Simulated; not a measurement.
# Tl2Ga2S4, a composed functional: a self-consistent calculation at fixed positions

Program: an electronic-structure code (development build), plane waves with its own PAW datasets. The cell is a known structure type with other elements put in, at an estimated volume. It was generated, and needn't be a real material.

## Input

Lengths are in Å, energies in eV and positions fractional. Keys for the starting density, mixing and convergence are left out.

```yaml
crystal:
  lattice:
    - [0.0, 0.0, 6.29798]
    - [3.951818, -3.951818, 3.14899]
    - [3.951818, 3.951818, -3.14899]
  atoms:
    - { symbol: Tl, position: [0.25, 0.0, 0.0] }
    - { symbol: Tl, position: [0.75, 0.0, 0.0] }
    - { symbol: Ga, position: [0.75, 0.5, 0.5] }
    - { symbol: Ga, position: [0.25, 0.5, 0.5] }
    - { symbol: S, position: [0.657, 0.5, 0.814] }
    - { symbol: S, position: [0.157, 0.186, 0.5] }
    - { symbol: S, position: [0.343, 0.5, 0.186] }
    - { symbol: S, position: [0.843, 0.814, 0.5] }
kpoints:
  mp_grid: { grid: [4, 3, 3], shift: [0.0, 0.0, 0.0] }
magnetization:
  spin_polarized: false
scf:
  occupations: { method: fermi_dirac }
  lower_state_search: "off"
hamiltonian:
  pseudopotentials: { kind: paw }
  xc: { exchange: r2scan, correlation: pbe }
basis:
  ecutwfc: 500
```

## Result

- Free energy: -34122.4675 eV per cell, -4265.3084 eV per atom (its zero depends on the PAW datasets)
- Energy extrapolated to zero smearing: -34122.4675 eV per cell
- Valence electrons: 76
- k-points at the start of the run: 14
- Spin: not polarised

Electrons near each atom are the smooth valence density's integral over a sphere (radii in Å: Tl 1.40, Ga 1.40, S 1.32). The spheres may overlap, only waves up to 11 Å⁻¹ are summed, and the values aren't ionic charges.

| Atom | Electrons |
|---|---|
| Tl 1 | 11.13 |
| Tl 2 | 11.13 |
| Ga 3 | 12.09 |
| Ga 4 | 12.09 |
| S 5 | 5.33 |
| S 6 | 5.33 |
| S 7 | 5.33 |
| S 8 | 5.33 |

Long-wave Fourier components of the smooth valence density, as the integral over the cell of the density times exp(-iG·r), in electrons:

| h k l | d, Å | Re | Im |
|---|---|---|---|
| 0 0 1 | 5.589 | -7.54 | 0.00 |
| 0 1 0 | 5.589 | -7.54 | 0.00 |
| 0 1 -1 | 3.952 | 32.0 | 0.00 |
| 0 1 1 | 3.952 | 32.0 | 0.00 |
| 2 1 -1 | 3.149 | -21.2 | 0.00 |
| 1 0 1 | 3.082 | -8.51 | 0.00 |
| 1 1 1 | 3.082 | 8.51 | 0.00 |
| 1 -1 0 | 3.082 | 8.51 | 0.00 |
| 1 0 -2 | 3.082 | 8.51 | 0.00 |
| 1 1 -2 | 3.082 | -8.51 | 0.00 |
| 1 2 0 | 3.082 | -8.51 | 0.00 |
| 1 2 -1 | 3.082 | 8.51 | 0.00 |
| 1 -1 -1 | 3.082 | -8.51 | 0.00 |
| 0 0 2 | 2.794 | 31.3 | 0.00 |

This state isn't known to be the ground state.
